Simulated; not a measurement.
# Ba2Hg2Ge2Se8, r2SCAN: a self-consistent calculation at fixed positions

Program: an electronic-structure code (development build), plane waves with its own PAW datasets. The cell is a slab in vacuum. It was generated, and needn't be a real material.

## Input

Lengths are in Å, energies in eV and positions fractional. Keys for the starting density, mixing and convergence are left out.

```yaml
crystal:
  lattice:
    - [6.45534, 0.0, 0.0]
    - [0.210063, -11.297734, 0.0]
    - [0.0, 0.0, 22.13295815]
  atoms:
    - { symbol: Ba, position: [0.698001, 0.002342, 0.5237823] }
    - { symbol: Ba, position: [0.66041, 0.473294, 0.53378464] }
    - { symbol: Hg, position: [0.170878, 0.737079, 0.60368735] }
    - { symbol: Hg, position: [0.12283, 0.238235, 0.43922353] }
    - { symbol: Ge, position: [0.109491, 0.728888, 0.45202097] }
    - { symbol: Ge, position: [0.292276, 0.260868, 0.59954912] }
    - { symbol: Se, position: [0.880801, 0.399177, 0.392178] }
    - { symbol: Se, position: [0.196219, 0.578081, 0.52289366] }
    - { symbol: Se, position: [0.894355, 0.087271, 0.38404266] }
    - { symbol: Se, position: [0.175909, 0.904455, 0.50780106] }
    - { symbol: Se, position: [0.744218, 0.740811, 0.45239891] }
    - { symbol: Se, position: [0.461918, 0.227505, 0.50851209] }
    - { symbol: Se, position: [0.70842, 0.76073, 0.61595735] }
    - { symbol: Se, position: [0.960697, 0.261246, 0.58215716] }
kpoints:
  mp_grid: { grid: [3, 2, 1], shift: [0.0, 0.0, 0.0] }
magnetization:
  spin_polarized: false
scf:
  occupations: { method: fermi_dirac }
  lower_state_search: "off"
hamiltonian:
  pseudopotentials: { kind: paw }
  xc: r2scan
efield:
  axis: 3
  dipole_correction: true
basis:
  ecutwfc: 500
```

## Result

- Free energy: -92019.5710 eV per cell, -6572.8265 eV per atom (its zero depends on the PAW datasets)
- Energy extrapolated to zero smearing: -92019.4221 eV per cell
- Valence electrons: 216
- k-points at the start of the run: 4
- Spin: not polarised

Electrons near each atom are the smooth valence density's integral over a sphere (radii in Å: Ba 1.40, Hg 1.40, Ge 1.40, Se 1.40). The spheres may overlap, only waves up to 11 Å⁻¹ are summed, and the values aren't ionic charges.

| Atom | Electrons |
|---|---|
| Ba 1 | 7.32 |
| Ba 2 | 7.33 |
| Hg 3 | 18.46 |
| Hg 4 | 18.56 |
| Ge 5 | 12.91 |
| Ge 6 | 13.01 |
| Se 7 | 14.73 |
| Se 8 | 15.09 |
| Se 9 | 14.73 |
| Se 10 | 15.00 |
| Se 11 | 14.91 |
| Se 12 | 15.19 |
| Se 13 | 14.75 |
| Se 14 | 15.17 |

Long-wave Fourier components of the smooth valence density, as its integral over the cell times exp(-iG·r), in electrons:

| h k l | d, Å | Re | Im |
|---|---|---|---|
| 0 0 1 | 22.133 | -190 | 9.16 |
| 0 1 0 | 11.298 | -1.61 | -2.83 |
| 0 0 2 | 11.066 | 124 | -13.7 |
| 0 1 1 | 10.063 | -14.8 | -1.85 |
| 0 1 -1 | 10.063 | 18.0 | 5.64 |
| 0 1 2 | 7.906 | 20.5 | 6.69 |
| 0 1 -2 | 7.906 | -22.8 | -4.95 |
| 0 0 3 | 7.378 | -47.1 | 11.4 |
| 1 0 0 | 6.454 | 50.6 | -13.7 |
| 1 0 1 | 6.196 | -26.6 | 1.34 |
| 1 0 -1 | 6.196 | -56.9 | 31.1 |
| 0 1 3 | 6.177 | -12.0 | -10.8 |
| 0 1 -3 | 6.177 | 11.3 | 0.43 |
| 1 1 0 | 5.650 | -4.26 | 1.94 |

This state isn't known to be the ground state.
